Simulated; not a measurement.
# Br4La, PBE: a self-consistent calculation at fixed positions

Program: an electronic-structure code (development build), plane waves with its own PAW datasets. The cell is a known structure type with other elements put in, at an estimated volume. It was generated, and needn't be a real material.

## Input

Lengths are in Å, energies in eV and positions fractional. Keys for the starting density, mixing and convergence are left out.

```yaml
crystal:
  lattice:
    - [4.348704, 4.566441, 0.0]
    - [4.348704, -4.566441, 0.0]
    - [0.0, 0.0, -3.905004]
  atoms:
    - { symbol: Br, position: [0.1894, 0.8106, 0.5] }
    - { symbol: Br, position: [0.8106, 0.1894, 0.5] }
    - { symbol: La, position: [0.0, 0.0, 0.0] }
    - { symbol: Br, position: [0.2852, 0.2852, 0.0] }
    - { symbol: Br, position: [0.7148, 0.7148, 0.0] }
kpoints:
  mp_grid: { grid: [3, 3, 5], shift: [0.5, 0.5, 0.5] }
magnetization:
  spin_polarized: false
scf:
  occupations: { method: fermi_dirac, width: 0.0599 }
  lower_state_search: "off"
hamiltonian:
  pseudopotentials: { kind: paw }
  xc: pbe
basis:
  ecutwfc: 420
```

## Result

- Free energy: -17386.1051 eV per cell, -3477.2210 eV per atom (its zero depends on the PAW datasets)
- Energy extrapolated to zero smearing: -17386.0805 eV per cell
- Valence electrons: 39
- k-points at the start of the run: 12
- Spin: not polarised

Electrons near each atom are the smooth valence density's integral over a sphere (radii in Å: Br 1.40, La 1.40). The spheres may overlap, only waves up to 11 Å⁻¹ are summed, and the values aren't ionic charges.

| Atom | Electrons |
|---|---|
| Br 1 | 6.29 |
| Br 2 | 6.29 |
| La 3 | 8.80 |
| Br 4 | 6.10 |
| Br 5 | 6.10 |

Long-wave Fourier components of the smooth valence density, as its integral over the cell times exp(-iG·r), in electrons:

| h k l | d, Å | Re | Im |
|---|---|---|---|
| 0 1 0 | 6.298 | 10.2 | 0.00 |
| 1 0 0 | 6.298 | 10.2 | 0.00 |
| 1 -1 0 | 4.566 | 9.46 | 0.00 |
| 1 1 0 | 4.349 | 7.35 | 0.00 |
| 0 0 1 | 3.905 | 5.67 | 0.00 |
| 0 1 1 | 3.319 | 0.78 | 0.00 |
| 0 1 -1 | 3.319 | 0.78 | 0.00 |
| 1 0 1 | 3.319 | 0.78 | 0.00 |
| 1 0 -1 | 3.319 | 0.78 | 0.00 |
| 0 2 0 | 3.149 | -5.69 | 0.00 |
| 2 0 0 | 3.149 | -5.69 | 0.00 |
| 1 -1 1 | 2.968 | 13.6 | 0.00 |
| 1 -1 -1 | 2.968 | 13.6 | 0.00 |
| 1 1 1 | 2.905 | -6.45 | 0.00 |

This state isn't known to be the ground state.
